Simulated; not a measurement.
# Sb4V2, LDA: a self-consistent calculation at fixed positions

Program: an electronic-structure code (development build), plane waves with its own PAW datasets. The cell matches entry 8100157 of the Crystallography Open Database, at 0.984 times its volume per atom.

## Input

Lengths are in Å, energies in eV and positions fractional. Keys for the starting density, mixing and convergence are left out.

```yaml
crystal:
  lattice:
    - [-3.259555, 3.259555, 2.803382]
    - [3.259555, -3.259555, 2.803382]
    - [3.259555, 3.259555, -2.803382]
  atoms:
    - { symbol: Sb, position: [0.65568, 0.15568, 0.81136] }
    - { symbol: Sb, position: [0.15568, 0.34432, 0.5] }
    - { symbol: Sb, position: [0.34432, 0.84432, 0.18864] }
    - { symbol: Sb, position: [0.84432, 0.65568, 0.5] }
    - { symbol: V, position: [0.25, 0.25, 0.0], spin: 2, spin_axis: [0.60416, 0.60416, -0.51961] }
    - { symbol: V, position: [0.75, 0.75, 0.0], spin: -2, spin_axis: [0.60416, 0.60416, -0.51961] }
kpoints:
  mp_grid: { grid: [4, 4, 4], shift: [0.0, 0.0, 0.0] }
magnetization:
  noncollinear: true
  spin_orbit: false
scf:
  occupations: { method: fermi_dirac, width: 0.014 }
hamiltonian:
  pseudopotentials: { kind: paw }
  xc: lda
basis:
  ecutwfc: 420
```

## Result

- Free energy: -31064.8447 eV per cell, -5177.4741 eV per atom (its zero depends on the PAW datasets)
- Energy extrapolated to zero smearing: -31064.8430 eV per cell
- Valence electrons: 86
- k-points at the start of the run: 64 (the crystal's symmetry wasn't imposed)
- Spin: spinor wavefunctions
- Total spin moment of the cell: about (-0.3, -0.3, 0.2) μB

Electrons near each atom are the smooth valence density's integral over a sphere (radii in Å: Sb 1.40, V 1.40). The spheres may overlap, only waves up to 11 Å⁻¹ are summed, and the values aren't ionic charges. The spin moments are the program's own, under a smooth weight round each atom that overlaps its neighbours', so an atom can show some of a neighbour's spin and they needn't add up to the total.

| Atom | Electrons | Spin moment (x, y, z), μB |
|---|---|---|
| Sb 1 | 13.22 | 0.00, 0.00, 0.00 |
| Sb 2 | 13.22 | 0.00, 0.00, 0.00 |
| Sb 3 | 13.22 | 0.00, 0.00, 0.00 |
| Sb 4 | 13.22 | 0.00, 0.00, 0.00 |
| V 5 | 12.25 | -0.12, -0.12, 0.10 |
| V 6 | 12.25 | -0.12, -0.12, 0.10 |

Long-wave Fourier components of the smooth valence density, as its integral over the cell times exp(-iG·r), in electrons:

| h k l | d, Å | Re | Im |
|---|---|---|---|
| 1 -1 0 | 4.610 | 6.62 | 0.00 |
| 0 0 1 | 4.610 | 6.62 | 0.00 |
| 1 -1 -1 | 3.260 | 3.49 | 0.00 |
| 1 -1 1 | 3.260 | 3.49 | 0.00 |
| 1 1 -1 | 2.803 | 17.6 | 0.00 |
| 2 -1 -1 | 2.587 | -23.9 | 0.00 |
| 0 1 1 | 2.587 | 23.9 | 0.00 |
| 0 1 -2 | 2.587 | -23.9 | 0.00 |
| 1 0 1 | 2.587 | -23.9 | 0.00 |
| 1 0 -2 | 2.587 | 23.9 | 0.00 |
| 1 -2 0 | 2.587 | -23.9 | 0.00 |
| 1 -2 1 | 2.587 | 23.9 | 0.00 |
| 2 -1 0 | 2.587 | 23.9 | 0.00 |
| 0 2 -1 | 2.395 | -22.7 | 0.00 |

This state isn't known to be the ground state.
